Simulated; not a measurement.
# Fe2AlB2, LDA: a self-consistent calculation at fixed positions

Program: an electronic-structure code (development build), plane waves with its own PAW datasets. The cell matches entry 4343330 of the Crystallography Open Database, at 1.027 times its volume per atom.

## Input

Lengths are in Å, energies in eV and positions fractional. Keys for the starting density, mixing and convergence are left out.

```yaml
crystal:
  lattice:
    - [1.47381021, 5.54834032, 0.0]
    - [1.47381021, -5.54834032, 0.0]
    - [0.0, 0.0, -2.88164022]
  atoms:
    - { symbol: Fe, position: [0.14596, 0.85404, 0.0], spin: 4, spin_axis: [-0.21152, 0.82244, 0.52806] }
    - { symbol: Fe, position: [0.85404, 0.14596, 0.0], spin: 4, spin_axis: [-0.79149, 0.56754, -0.22681] }
    - { symbol: Al, position: [0.5, 0.5, 0.5] }
    - { symbol: B, position: [0.7068, 0.2932, 0.5] }
    - { symbol: B, position: [0.2932, 0.7068, 0.5] }
kpoints:
  mp_grid: { grid: [6, 6, 6], shift: [0.0, 0.0, 0.5] }
magnetization:
  noncollinear: true
  spin_orbit: false
scf:
  occupations: { method: gaussian, width: 0.0131 }
hamiltonian:
  pseudopotentials: { kind: paw }
  xc: lda
basis:
  ecutwfc: 420
```

## Result

- Free energy: -9654.4890 eV per cell, -1930.8978 eV per atom (its zero depends on the PAW datasets)
- Energy extrapolated to zero smearing: -9654.4889 eV per cell
- Valence electrons: 41
- k-points at the start of the run: 39
- Spin: spinor wavefunctions
- Total spin moment of the cell: about (-1.4, 1.9, 0.4) μB

Electrons near each atom are the smooth valence density's integral over a sphere (radii in Å: Fe 1.40, Al 1.40, B 1.15). The spheres may overlap, only waves up to 11 Å⁻¹ are summed, and the values aren't ionic charges. The spin moments are the program's own, under a smooth weight round each atom that overlaps its neighbours', so an atom can show some of a neighbour's spin and they needn't add up to the total.

| Atom | Electrons | Spin moment (x, y, z), μB |
|---|---|---|
| Fe 1 | 16.37 | -0.68, 0.94, 0.20 |
| Fe 2 | 16.37 | -0.68, 0.94, 0.20 |
| Al 3 | 2.53 | 0.01, -0.01, 0.00 |
| B 4 | 3.37 | -0.06, 0.08, 0.02 |
| B 5 | 3.37 | -0.06, 0.08, 0.02 |

Long-wave Fourier components of the smooth valence density, as its integral over the cell times exp(-iG·r), in electrons:

| h k l | d, Å | Re | Im |
|---|---|---|---|
| 1 -1 0 | 5.548 | -9.66 | 0.00 |
| 0 0 1 | 2.882 | 19.4 | 0.00 |
| 0 1 0 | 2.849 | 12.4 | 0.00 |
| 1 0 0 | 2.849 | 12.4 | 0.00 |
| 2 -2 0 | 2.774 | -17.4 | 0.00 |
| 1 -1 1 | 2.557 | -3.78 | 0.00 |
| 1 -1 -1 | 2.557 | -3.78 | 0.00 |
| 1 -2 0 | 2.305 | -16.5 | 0.00 |
| 2 -1 0 | 2.305 | -16.5 | 0.00 |
| 0 1 1 | 2.026 | 10.5 | 0.00 |
| 0 1 -1 | 2.026 | 10.5 | 0.00 |
| 1 0 1 | 2.026 | 10.5 | 0.00 |
| 1 0 -1 | 2.026 | 10.5 | 0.00 |
| 2 -2 1 | 1.998 | -14.8 | 0.00 |

This state isn't known to be the ground state.
